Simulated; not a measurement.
# Ti4O12Ba4, PBE +U: a self-consistent calculation at fixed positions

Program: an electronic-structure code (development build), plane waves with its own PAW datasets. The cell is a crystal's, with a point defect. It was generated, and needn't be a real material.

## Input

Lengths are in Å, energies in eV and positions fractional. Keys for the starting density, mixing and convergence are left out.

```yaml
crystal:
  lattice:
    - [4.0429333, 4.0429333, 0.0]
    - [-4.0429333, 4.0429333, 0.0]
    - [0.0, 0.0, 8.08586661]
  atoms:
    - { symbol: Ti, position: [0.0, 0.0, 0.0] }
    - { symbol: Ti, position: [0.0, 0.0, 0.5] }
    - { symbol: Ti, position: [0.5, 0.5, 0.013298079] }
    - { symbol: Ti, position: [0.5, 0.5, 0.486701921] }
    - { symbol: O, position: [0.25, 0.75, 0.0] }
    - { symbol: O, position: [0.25, 0.75, 0.5] }
    - { symbol: O, position: [0.75, 0.25, 0.0] }
    - { symbol: O, position: [0.75, 0.25, 0.5] }
    - { symbol: O, position: [0.25, 0.25, 0.0] }
    - { symbol: O, position: [0.25, 0.25, 0.5] }
    - { symbol: O, position: [0.75, 0.75, 0.0] }
    - { symbol: O, position: [0.75, 0.75, 0.5] }
    - { symbol: O, position: [0.0, 0.0, 0.25] }
    - { symbol: O, position: [0.0, 0.0, 0.75] }
    - { symbol: O, position: [0.5, 0.5, 0.25] }
    - { symbol: O, position: [0.5, 0.5, 0.75], spin: 1.0 }
    - { symbol: Ba, position: [0.5, 0.0, 0.25] }
    - { symbol: Ba, position: [0.5, 0.0, 0.75] }
    - { symbol: Ba, position: [0.0, 0.5, 0.25] }
    - { symbol: Ba, position: [0.0, 0.5, 0.75] }
kpoints:
  mp_grid: { grid: [3, 3, 3], shift: [0.5, 0.5, 0.0] }
magnetization:
  spin_polarized: true
scf:
  occupations: { method: fermi_dirac, width: 0.0102 }
hamiltonian:
  pseudopotentials: { kind: paw }
  xc: pbe
  hubbard:
    projectors: all-electron-ortho-atomic
    sites: [{ species: O, l: p, u_eff: 6.06 }]
basis:
  ecutwfc: 420
total_charge: 1
```

## Result

- Free energy: -40620.8691 eV per cell, -2031.0435 eV per atom (its zero depends on the PAW datasets)
- Energy extrapolated to zero smearing: -40620.8691 eV per cell
- Valence electrons: 159
- k-points at the start of the run: 14 (the crystal's symmetry wasn't imposed)
- Spin: collinear
- Total spin moment of the cell: about 1.0 μB

Electrons near each atom are the smooth valence density's integral over a sphere (radii in Å: Ti 1.40, O 0.95, Ba 1.40). The spheres may overlap, only waves up to 11 Å⁻¹ are summed, and the values aren't ionic charges. The spin moments are the program's own, from other spheres that don't overlap.

| Atom | Electrons | Spin moment, μB |
|---|---|---|
| Ti 1 | 11.31 | 0.00 |
| Ti 2 | 11.31 | 0.00 |
| Ti 3 | 11.39 | -0.02 |
| Ti 4 | 11.39 | -0.02 |
| O 5 | 5.74 | 0.00 |
| O 6 | 5.74 | 0.00 |
| O 7 | 5.74 | 0.00 |
| O 8 | 5.74 | 0.00 |
| O 9 | 5.74 | 0.03 |
| O 10 | 5.74 | 0.03 |
| O 11 | 5.74 | 0.03 |
| O 12 | 5.74 | 0.03 |
| O 13 | 5.74 | 0.01 |
| O 14 | 5.75 | 0.01 |
| O 15 | 5.80 | 0.00 |
| O 16 | 5.50 | 0.80 |
| Ba 17 | 7.39 | 0.00 |
| Ba 18 | 7.38 | 0.01 |
| Ba 19 | 7.39 | 0.00 |
| Ba 20 | 7.38 | 0.01 |

Long-wave Fourier components of the smooth valence density, as its integral over the cell times exp(-iG·r), in electrons:

| h k l | d, Å | Re | Im |
|---|---|---|---|
| 0 0 1 | 8.086 | 0.00 | -1.94 |
| 0 1 0 | 5.718 | 0.25 | 0.00 |
| 1 0 0 | 5.718 | 0.25 | 0.00 |
| 0 1 1 | 4.668 | 0.00 | 1.72 |
| 0 1 -1 | 4.668 | 0.00 | -1.72 |
| 1 0 1 | 4.668 | 0.00 | 1.72 |
| 1 0 -1 | 4.668 | 0.00 | -1.72 |
| 0 0 2 | 4.043 | 34.0 | 0.00 |
| 1 1 0 | 4.043 | 33.7 | 0.00 |
| 1 -1 0 | 4.043 | 33.5 | 0.00 |
| 1 1 1 | 3.616 | 0.00 | -1.44 |
| 1 1 -1 | 3.616 | 0.00 | 1.44 |
| 1 -1 1 | 3.616 | 0.00 | -1.57 |
| 1 -1 -1 | 3.616 | 0.00 | 1.57 |

This state isn't known to be the ground state.
